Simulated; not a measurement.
# PN2C4AlH6, r2SCAN: a self-consistent calculation at fixed positions

Program: an electronic-structure code (development build), plane waves with its own PAW datasets. The system is an isolated atom, molecule or cluster in a periodic box.

## Input

Lengths are in Å, energies in eV and positions fractional. Keys for the starting density, mixing and convergence are left out.

```yaml
crystal:
  lattice:
    - [14.445115, 0.0, 0.0]
    - [0.0, 14.599148, 0.0]
    - [0.0, 0.0, 15.671621]
  atoms:
    - { symbol: P, position: [0.433530759, 0.437691428, 0.339681411] }
    - { symbol: "N", position: [0.523758828, 0.517001113, 0.331705953] }
    - { symbol: C, position: [0.591450297, 0.514973885, 0.377141436] }
    - { symbol: "N", position: [0.35987043, 0.517557234, 0.410741295] }
    - { symbol: C, position: [0.611917938, 0.449643756, 0.447216147] }
    - { symbol: C, position: [0.617183746, 0.405008464, 0.521603448] }
    - { symbol: Al, position: [0.394532804, 0.543329801, 0.508474381] }
    - { symbol: C, position: [0.426391935, 0.571572015, 0.625416962] }
    - { symbol: H, position: [0.466087533, 0.394570317, 0.412895354] }
    - { symbol: H, position: [0.64012957, 0.569774972, 0.36194427] }
    - { symbol: H, position: [0.618857415, 0.356073512, 0.571471352] }
    - { symbol: H, position: [0.436482542, 0.643926488, 0.629690517] }
    - { symbol: H, position: [0.491739268, 0.536199879, 0.631074032] }
    - { symbol: H, position: [0.372909201, 0.546029568, 0.668294047] }
kpoints:
  mp_grid: { grid: [1, 1, 1], shift: [0.0, 0.0, 0.0] }
magnetization:
  spin_polarized: false
scf:
  occupations: { method: fixed }
  lower_state_search: "off"
hamiltonian:
  pseudopotentials: { kind: paw }
  xc: r2scan
basis:
  ecutwfc: 500
```

## Result

- Free energy: -3164.8356 eV per cell, -226.0597 eV per atom (its zero depends on the PAW datasets)
- Valence electrons: 40
- k-points at the start of the run: 1
- Spin: not polarised

Electrons near each atom are the smooth valence density's integral over a sphere (radii in Å: P 1.39, N 1.02, C 1.06, Al 1.40, H 0.66). The spheres may overlap, only waves up to 11 Å⁻¹ are summed, and the values aren't ionic charges.

| Atom | Electrons |
|---|---|
| P 1 | 5.21 |
| N 2 | 5.47 |
| C 3 | 5.04 |
| N 4 | 4.87 |
| C 5 | 4.22 |
| C 6 | 4.17 |
| Al 7 | 2.90 |
| C 8 | 4.51 |
| H 9 | 0.80 |
| H 10 | 0.88 |
| H 11 | 0.86 |
| H 12 | 0.89 |
| H 13 | 0.88 |
| H 14 | 0.86 |

Long-wave Fourier components of the smooth valence density, as its integral over the cell times exp(-iG·r), in electrons:

| h k l | d, Å | Re | Im |
|---|---|---|---|
| 0 0 1 | 15.672 | -29.2 | -10.4 |
| 0 1 0 | 14.599 | -36.1 | -1.05 |
| 1 0 0 | 14.445 | -32.0 | -1.25 |
| 0 1 1 | 10.682 | 23.8 | 11.8 |
| 0 1 -1 | 10.682 | 28.6 | -8.80 |
| 1 0 1 | 10.621 | 23.9 | 8.59 |
| 1 0 -1 | 10.621 | 21.7 | -8.50 |
| 1 1 0 | 10.268 | 32.2 | 2.06 |
| 1 -1 0 | 10.268 | 25.5 | 0.77 |
| 1 1 1 | 8.589 | -22.5 | -8.02 |
| 1 1 -1 | 8.589 | -24.9 | 5.18 |
| 1 -1 1 | 8.589 | -20.6 | -9.65 |
| 1 -1 -1 | 8.589 | -13.8 | 10.9 |
| 0 0 2 | 7.836 | 6.69 | 11.9 |

This state isn't known to be the ground state.
